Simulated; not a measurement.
# Bi4Ru4, RPBE: a self-consistent calculation at fixed positions

Program: an electronic-structure code (development build), plane waves with its own PAW datasets. The cell is a known structure type with other elements put in, at an estimated volume. It was generated, and needn't be a real material.

## Input

Lengths are in Å, energies in eV and positions fractional. Keys for the starting density, mixing and convergence are left out.

```yaml
crystal:
  lattice:
    - [4.249951, 0.0, 0.0]
    - [-2.124975, 3.680568, 0.0]
    - [0.0, 0.0, 11.433674]
  atoms:
    - { symbol: Bi, position: [0.33333, 0.66667, 0.125] }
    - { symbol: Bi, position: [0.33333, 0.66667, 0.625] }
    - { symbol: Bi, position: [0.66666, 0.33333, 0.375] }
    - { symbol: Bi, position: [0.66666, 0.33333, 0.875] }
    - { symbol: Ru, position: [0.0, 0.0, 0.0], spin: 2, spin_axis: [-0.27381, -0.96114, 0.03513] }
    - { symbol: Ru, position: [0.0, 0.0, 0.5], spin: 2, spin_axis: [-0.54859, -0.6493, 0.52675] }
    - { symbol: Ru, position: [0.0, 0.0, 0.25], spin: 2, spin_axis: [-0.58463, 0.20463, -0.78507] }
    - { symbol: Ru, position: [0.0, 0.0, 0.75], spin: 2, spin_axis: [0.93093, -0.13302, -0.34012] }
kpoints:
  mp_grid: { grid: [5, 5, 2], shift: [0.0, 0.0, 0.0] }
magnetization:
  noncollinear: true
  spin_orbit: false
scf:
  occupations: { method: gaussian, width: 0.0307 }
hamiltonian:
  pseudopotentials: { kind: paw }
  xc: rpbe
basis:
  ecutwfc: 420
```

## Result

- Free energy: -73189.4140 eV per cell, -9148.6767 eV per atom (its zero depends on the PAW datasets)
- Energy extrapolated to zero smearing: -73189.4129 eV per cell
- Valence electrons: 124
- k-points at the start of the run: 14
- Spin: spinor wavefunctions
- Total spin moment of the cell: about (-0.4, -1.4, -0.6) μB

Electrons near each atom are the smooth valence density's integral over a sphere (radii in Å: Bi 1.40, Ru 1.40). The spheres may overlap, only waves up to 11 Å⁻¹ are summed, and the values aren't ionic charges. The spin moments are the program's own, under a smooth weight round each atom that overlaps its neighbours', so an atom can show some of a neighbour's spin and they needn't add up to the total.

| Atom | Electrons | Spin moment (x, y, z), μB |
|---|---|---|
| Bi 1 | 12.90 | 0.00, 0.01, 0.00 |
| Bi 2 | 12.90 | 0.00, 0.01, 0.00 |
| Bi 3 | 12.90 | 0.00, 0.01, 0.00 |
| Bi 4 | 12.90 | 0.00, 0.01, 0.00 |
| Ru 5 | 15.08 | -0.09, -0.32, -0.12 |
| Ru 6 | 15.08 | -0.09, -0.31, -0.12 |
| Ru 7 | 15.08 | -0.09, -0.32, -0.12 |
| Ru 8 | 15.08 | -0.09, -0.32, -0.12 |

Long-wave Fourier components of the smooth valence density, as its integral over the cell times exp(-iG·r), in electrons:

| h k l | d, Å | Re | Im |
|---|---|---|---|
| 0 1 0 | 3.681 | 26.3 | 0.00 |
| 1 0 0 | 3.681 | 26.3 | 0.00 |
| 1 -1 0 | 3.681 | 26.3 | 0.00 |
| 0 1 2 | 3.095 | 28.1 | 0.00 |
| 0 1 -2 | 3.095 | -28.1 | 0.00 |
| 1 0 2 | 3.095 | -28.1 | 0.00 |
| 1 0 -2 | 3.095 | 28.1 | 0.00 |
| 1 -1 2 | 3.095 | 28.1 | 0.00 |
| 1 -1 -2 | 3.095 | -28.1 | 0.00 |
| 0 0 4 | 2.858 | 7.12 | 0.00 |
| 0 1 4 | 2.258 | 38.7 | 0.00 |
| 0 1 -4 | 2.258 | 38.7 | 0.00 |
| 1 0 4 | 2.258 | 38.7 | 0.00 |
| 1 0 -4 | 2.258 | 38.7 | 0.00 |

This state isn't known to be the ground state.
